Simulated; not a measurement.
# Cu2Ba2Te6Y2, r2SCAN: a self-consistent calculation at fixed positions

Program: an electronic-structure code (development build), plane waves with its own PAW datasets. The cell is strained, with displaced atoms. It was generated, and needn't be a real material.

## Input

Lengths are in Å, energies in eV and positions fractional. Keys for the starting density, mixing and convergence are left out.

```yaml
crystal:
  lattice:
    - [4.510283, -0.003684, 0.011175]
    - [2.261296, -7.312659, 0.112004]
    - [-0.02866, 0.163351, -11.290002]
  atoms:
    - { symbol: Cu, position: [0.458101, 0.081683, 0.767614] }
    - { symbol: Cu, position: [0.505437, 0.959826, 0.268079] }
    - { symbol: Ba, position: [0.823966, 0.414792, 0.766217] }
    - { symbol: Ba, position: [0.21008, 0.482125, 0.240002] }
    - { symbol: Te, position: [0.327512, 0.255535, 0.951539] }
    - { symbol: Te, position: [0.583302, 0.763262, 0.431481] }
    - { symbol: Te, position: [0.584629, 0.66418, 0.033692] }
    - { symbol: Te, position: [0.32515, 0.263554, 0.571307] }
    - { symbol: "Y", position: [0.070672, 0.970482, 0.000477] }
    - { symbol: "Y", position: [0.92866, 0.987212, 0.520905] }
    - { symbol: Te, position: [0.11918, 0.886539, 0.745617] }
    - { symbol: Te, position: [0.797405, 0.137763, 0.215666] }
kpoints:
  mp_grid: { grid: [4, 3, 2], shift: [0.5, 0.5, 0.0] }
magnetization:
  spin_polarized: false
scf:
  occupations: { method: fermi_dirac }
  lower_state_search: "off"
hamiltonian:
  pseudopotentials: { kind: paw }
  xc: r2scan
basis:
  ecutwfc: 500
```

## Result

- Free energy: -74893.7481 eV per cell, -6241.1457 eV per atom (its zero depends on the PAW datasets)
- Energy extrapolated to zero smearing: -74893.7480 eV per cell
- Valence electrons: 176
- k-points at the start of the run: 12
- Spin: not polarised

Electrons near each atom are the smooth valence density's integral over a sphere (radii in Å: Cu 1.40, Ba 1.40, Te 1.40, Y 1.40). The spheres may overlap, only waves up to 11 Å⁻¹ are summed, and the values aren't ionic charges.

| Atom | Electrons |
|---|---|
| Cu 1 | 18.75 |
| Cu 2 | 18.74 |
| Ba 3 | 7.41 |
| Ba 4 | 7.35 |
| Te 5 | 14.39 |
| Te 6 | 14.34 |
| Te 7 | 14.25 |
| Te 8 | 14.31 |
| Y 9 | 8.92 |
| Y 10 | 8.89 |
| Te 11 | 14.37 |
| Te 12 | 14.42 |

Long-wave Fourier components of the smooth valence density, as the integral over the cell of the density times exp(-iG·r), in electrons:

| h k l | d, Å | Re | Im |
|---|---|---|---|
| 0 0 1 | 11.286 | 6.29 | 3.26 |
| 0 1 0 | 7.309 | 49.2 | -10.5 |
| 0 1 -1 | 6.218 | -22.2 | -7.66 |
| 0 1 1 | 6.055 | 7.71 | -2.69 |
| 0 0 2 | 5.643 | -16.1 | 1.49 |
| 0 1 -2 | 4.531 | -18.2 | 5.24 |
| 0 1 2 | 4.405 | -37.2 | 14.5 |
| 1 1 0 | 4.312 | -24.9 | -3.41 |
| 1 0 0 | 4.308 | -35.4 | -10.1 |
| 1 1 -1 | 4.046 | 12.1 | -6.11 |
| 1 0 1 | 4.030 | 25.0 | 6.37 |
| 1 0 -1 | 4.020 | -25.1 | -13.7 |
| 1 1 1 | 4.010 | 4.21 | -6.74 |
| 0 0 3 | 3.762 | 2.73 | 2.75 |

This state isn't known to be the ground state.
